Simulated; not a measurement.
# S4Cu2GeHg, PBE: a self-consistent calculation at fixed positions

Program: an electronic-structure code (development build), plane waves with its own PAW datasets. The cell is a crystal's, with a point defect. It was generated, and needn't be a real material.

## Input

Lengths are in Å, energies in eV and positions fractional. Keys for the starting density, mixing and convergence are left out.

```yaml
crystal:
  lattice:
    - [-0.00199, 5.305987, 0.023876]
    - [5.313723, -0.00199, -0.06261]
    - [2.71601, 2.629063, -5.155798]
  atoms:
    - { symbol: S, position: [0.436876, 0.438229, 0.708039] }
    - { symbol: Cu, position: [0.597971, 0.084923, 0.29289], spin: 1.0 }
    - { symbol: S, position: [0.870473, 0.842512, 0.739582] }
    - { symbol: S, position: [0.077608, 0.562593, 0.346813] }
    - { symbol: Ge, position: [0.513751, 0.56572, 0.993396] }
    - { symbol: Hg, position: [0.984152, 0.006243, 0.003647] }
    - { symbol: S, position: [0.780646, 0.242004, 0.466244] }
    - { symbol: Cu, position: [0.262896, 0.735242, 0.506196], spin: 1.0 }
kpoints:
  mp_grid: { grid: [4, 4, 4], shift: [0.5, 0.5, 0.5] }
magnetization:
  spin_polarized: true
scf:
  occupations: { method: fermi_dirac, width: 0.0143 }
hamiltonian:
  pseudopotentials: { kind: paw }
  xc: pbe
basis:
  ecutwfc: 420
```

## Result

- Free energy: -34961.5923 eV per cell, -4370.1990 eV per atom (its zero depends on the PAW datasets)
- Energy extrapolated to zero smearing: -34961.5913 eV per cell
- Valence electrons: 96
- k-points at the start of the run: 32
- Spin: collinear, with every site's spin moment under 0.01 μB

Electrons near each atom are the smooth valence density's integral over a sphere (radii in Å: S 1.32, Cu 1.40, Ge 1.40, Hg 1.40). The spheres may overlap, only waves up to 11 Å⁻¹ are summed, and the values aren't ionic charges.

| Atom | Electrons |
|---|---|
| S 1 | 5.52 |
| Cu 2 | 19.11 |
| S 3 | 5.82 |
| S 4 | 5.75 |
| Ge 5 | 13.37 |
| Hg 6 | 18.71 |
| S 7 | 5.75 |
| Cu 8 | 19.42 |

Long-wave Fourier components of the smooth valence density, as its integral over the cell times exp(-iG·r), in electrons:

| h k l | d, Å | Re | Im |
|---|---|---|---|
| 0 0 1 | 5.135 | -1.29 | -11.6 |
| 0 1 1 | 4.765 | -4.55 | -20.4 |
| 1 0 0 | 4.731 | -7.11 | -0.78 |
| 1 0 1 | 4.697 | 15.3 | 22.4 |
| 0 1 0 | 4.674 | 13.1 | 11.5 |
| 1 -1 0 | 3.755 | -6.61 | 10.1 |
| 1 1 1 | 3.753 | 17.7 | -0.56 |
| 1 -1 -1 | 3.065 | 41.5 | -20.3 |
| 1 1 2 | 3.045 | 35.8 | -25.9 |
| 1 1 0 | 3.015 | 31.7 | 15.7 |
| 1 -1 1 | 2.999 | 44.4 | 22.4 |
| 0 1 2 | 2.909 | -2.53 | 24.1 |
| 1 0 -1 | 2.888 | -1.43 | 4.41 |
| 1 0 2 | 2.865 | 5.92 | -21.8 |

This state isn't known to be the ground state.
